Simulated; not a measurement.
# Se4HgIn2, PBE: a self-consistent calculation at fixed positions

Program: an electronic-structure code (development build), plane waves with its own PAW datasets. The cell is disordered. It was generated, and needn't be a real material.

## Input

Lengths are in Å, energies in eV and positions fractional. Keys for the starting density, mixing and convergence are left out.

```yaml
crystal:
  lattice:
    - [5.951703, -1.408562, 0.233994]
    - [-0.688785, 5.79406, 0.517619]
    - [-0.12334, 0.382964, 5.928789]
  atoms:
    - { symbol: Se, position: [0.785726, 0.199321, 0.853145] }
    - { symbol: Se, position: [0.388993, 0.097784, 0.232062] }
    - { symbol: Se, position: [0.977124, 0.664207, 0.525461] }
    - { symbol: Se, position: [0.288826, 0.065906, 0.745986] }
    - { symbol: Hg, position: [0.467167, 0.641026, 0.490103] }
    - { symbol: In, position: [0.923229, 0.170997, 0.356598] }
    - { symbol: In, position: [0.661913, 0.634314, 0.990825] }
kpoints:
  mp_grid: { grid: [3, 4, 3], shift: [0.0, 0.0, 0.0] }
magnetization:
  spin_polarized: false
scf:
  occupations: { method: fermi_dirac }
  lower_state_search: "off"
hamiltonian:
  pseudopotentials: { kind: paw }
  xc: pbe
basis:
  ecutwfc: 420
```

## Result

- Free energy: -46884.4728 eV per cell, -6697.7818 eV per atom (its zero depends on the PAW datasets)
- Energy extrapolated to zero smearing: -46884.3861 eV per cell
- Valence electrons: 110
- k-points at the start of the run: 19
- Spin: not polarised

Electrons near each atom are the smooth valence density's integral over a sphere (radii in Å: Se 1.40, Hg 1.40, In 1.40). The spheres may overlap, only waves up to 11 Å⁻¹ are summed, and the values aren't ionic charges.

| Atom | Electrons |
|---|---|
| Se 1 | 14.74 |
| Se 2 | 14.72 |
| Se 3 | 14.73 |
| Se 4 | 14.64 |
| Hg 5 | 18.47 |
| In 6 | 11.26 |
| In 7 | 11.24 |

Long-wave Fourier components of the smooth valence density, as the integral over the cell of the density times exp(-iG·r), in electrons:

| h k l | d, Å | Re | Im |
|---|---|---|---|
| 0 0 1 | 5.861 | -17.5 | 4.72 |
| 1 0 0 | 5.749 | -10.2 | 3.68 |
| 0 1 0 | 5.436 | 8.66 | -3.17 |
| 1 -1 0 | 4.872 | -0.27 | -8.94 |
| 0 1 1 | 4.361 | 10.2 | -18.8 |
| 1 0 1 | 4.232 | -10.2 | 18.8 |
| 1 0 -1 | 3.987 | -3.57 | 8.21 |
| 1 -1 -1 | 3.940 | -5.15 | -2.20 |
| 0 1 -1 | 3.693 | 10.3 | -18.1 |
| 1 -1 1 | 3.579 | 4.46 | -9.58 |
| 1 1 0 | 3.409 | 0.72 | -21.3 |
| 1 1 1 | 3.142 | -1.53 | 1.60 |
| 2 -1 0 | 3.002 | -35.2 | -6.00 |
| 0 0 2 | 2.930 | 3.87 | 13.5 |

This state isn't known to be the ground state.
